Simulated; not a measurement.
# Ti2Cd2, BLYP with spin-orbit coupling: a self-consistent calculation at fixed positions

Program: an electronic-structure code (development build), plane waves with its own PAW datasets. The cell is strained, with displaced atoms. It was generated, and needn't be a real material.

## Input

Lengths are in Å, energies in eV and positions fractional. Keys for the starting density, mixing and convergence are left out.

```yaml
crystal:
  lattice:
    - [2.929822, 0.010434, 0.016796]
    - [0.010434, 2.921127, -0.007586]
    - [0.051788, -0.023389, 9.203785]
  atoms:
    - { symbol: Ti, position: [0.986714, 0.5321, 0.624176] }
    - { symbol: Ti, position: [0.537316, 0.051338, 0.370039] }
    - { symbol: Cd, position: [0.99928, 0.387369, 0.137653] }
    - { symbol: Cd, position: [0.44038, 0.936701, 0.887434] }
kpoints:
  mp_grid: { grid: [6, 6, 2], shift: [0.5, 0.0, 0.0] }
magnetization:
  noncollinear: true
  spin_orbit: true
scf:
  occupations: { method: fermi_dirac }
hamiltonian:
  pseudopotentials: { kind: paw_fr }
  xc: blyp
basis:
  ecutwfc: 420
```

## Result

- Free energy: -21557.0058 eV per cell, -5389.2514 eV per atom (its zero depends on the PAW datasets)
- Energy extrapolated to zero smearing: -21556.9393 eV per cell
- Valence electrons: 64
- k-points at the start of the run: 36
- Spin: spinor wavefunctions, with every site's spin moment under 0.01 μB

Electrons near each atom are the smooth valence density's integral over a sphere (radii in Å: Ti 1.40, Cd 1.40). The spheres may overlap, only waves up to 11 Å⁻¹ are summed, and the values aren't ionic charges.

| Atom | Electrons |
|---|---|
| Ti 1 | 10.71 |
| Ti 2 | 10.80 |
| Cd 3 | 18.96 |
| Cd 4 | 18.87 |

Long-wave Fourier components of the smooth valence density, as its integral over the cell times exp(-iG·r), in electrons:

| h k l | d, Å | Re | Im |
|---|---|---|---|
| 0 0 1 | 9.203 | 11.1 | -2.41 |
| 0 0 2 | 4.602 | -0.47 | 0.01 |
| 0 0 3 | 3.068 | -8.06 | 5.15 |
| 1 0 0 | 2.930 | 1.07 | -2.53 |
| 0 1 0 | 2.921 | 1.94 | -4.33 |
| 1 0 1 | 2.801 | 2.83 | -12.9 |
| 0 1 -1 | 2.788 | 15.1 | -6.78 |
| 1 0 -1 | 2.783 | -4.88 | 2.84 |
| 0 1 1 | 2.780 | -9.12 | 4.54 |
| 1 0 2 | 2.484 | 0.26 | -34.9 |
| 0 1 -2 | 2.472 | 11.3 | -28.9 |
| 0 1 2 | 2.460 | -6.02 | 32.8 |
| 1 0 -2 | 2.459 | -6.34 | 33.1 |
| 0 0 4 | 2.301 | -31.8 | 5.84 |

This state isn't known to be the ground state.
